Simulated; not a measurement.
# CaSb6, r2SCAN: a self-consistent calculation at fixed positions

Program: an electronic-structure code (development build), plane waves with its own PAW datasets. The cell is a known structure type with other elements put in, then strained and with its atoms displaced. It was generated, and needn't be a real material.

## Input

Lengths are in Å, energies in eV and positions fractional. Keys for the starting density, mixing and convergence are left out.

```yaml
crystal:
  lattice:
    - [5.988786, 0.016094, -0.004475]
    - [0.016094, 5.975915, 0.002003]
    - [-0.004475, 0.002003, 6.005602]
  atoms:
    - { symbol: Ca, position: [0.479928, 0.493868, 0.472974] }
    - { symbol: Sb, position: [0.98285, 0.989725, 0.299738] }
    - { symbol: Sb, position: [0.99349, 0.008977, 0.727696] }
    - { symbol: Sb, position: [0.295776, 0.99973, 0.994878] }
    - { symbol: Sb, position: [0.685464, 0.029035, 0.006778] }
    - { symbol: Sb, position: [0.005156, 0.300801, 0.004767] }
    - { symbol: Sb, position: [0.98888, 0.710599, 0.013592] }
kpoints:
  mp_grid: { grid: [3, 3, 3], shift: [0.5, 0.5, 0.0] }
magnetization:
  spin_polarized: false
scf:
  occupations: { method: fermi_dirac }
  lower_state_search: "off"
hamiltonian:
  pseudopotentials: { kind: paw }
  xc: r2scan
basis:
  ecutwfc: 500
```

## Result

- Free energy: -40794.5716 eV per cell, -5827.7959 eV per atom (its zero depends on the PAW datasets)
- Energy extrapolated to zero smearing: -40794.5076 eV per cell
- Valence electrons: 100
- k-points at the start of the run: 14
- Spin: not polarised

Electrons near each atom are the smooth valence density's integral over a sphere (radii in Å: Ca 1.40, Sb 1.40). The spheres may overlap, only waves up to 11 Å⁻¹ are summed, and the values aren't ionic charges.

| Atom | Electrons |
|---|---|
| Ca 1 | 8.17 |
| Sb 2 | 13.84 |
| Sb 3 | 13.99 |
| Sb 4 | 13.98 |
| Sb 5 | 13.93 |
| Sb 6 | 13.92 |
| Sb 7 | 13.91 |

Long-wave Fourier components of the smooth valence density, as its integral over the cell times exp(-iG·r), in electrons:

| h k l | d, Å | Re | Im |
|---|---|---|---|
| 0 0 1 | 6.006 | 37.5 | -2.50 |
| 1 0 0 | 5.989 | 34.5 | 0.86 |
| 0 1 0 | 5.976 | 35.8 | -2.25 |
| 1 0 -1 | 4.244 | 15.0 | -0.07 |
| 1 1 0 | 4.242 | 15.9 | 3.18 |
| 0 1 1 | 4.237 | 19.4 | 0.13 |
| 1 0 1 | 4.237 | 17.7 | 0.82 |
| 0 1 -1 | 4.235 | 15.8 | -3.52 |
| 1 -1 0 | 4.219 | 14.5 | 0.47 |
| 1 1 -1 | 3.466 | -24.9 | -1.12 |
| 1 1 1 | 3.464 | -18.5 | -1.39 |
| 1 -1 -1 | 3.455 | -22.8 | -1.95 |
| 1 -1 1 | 3.450 | -23.5 | -2.56 |
| 0 0 2 | 3.003 | 24.9 | 2.38 |

This state isn't known to be the ground state.
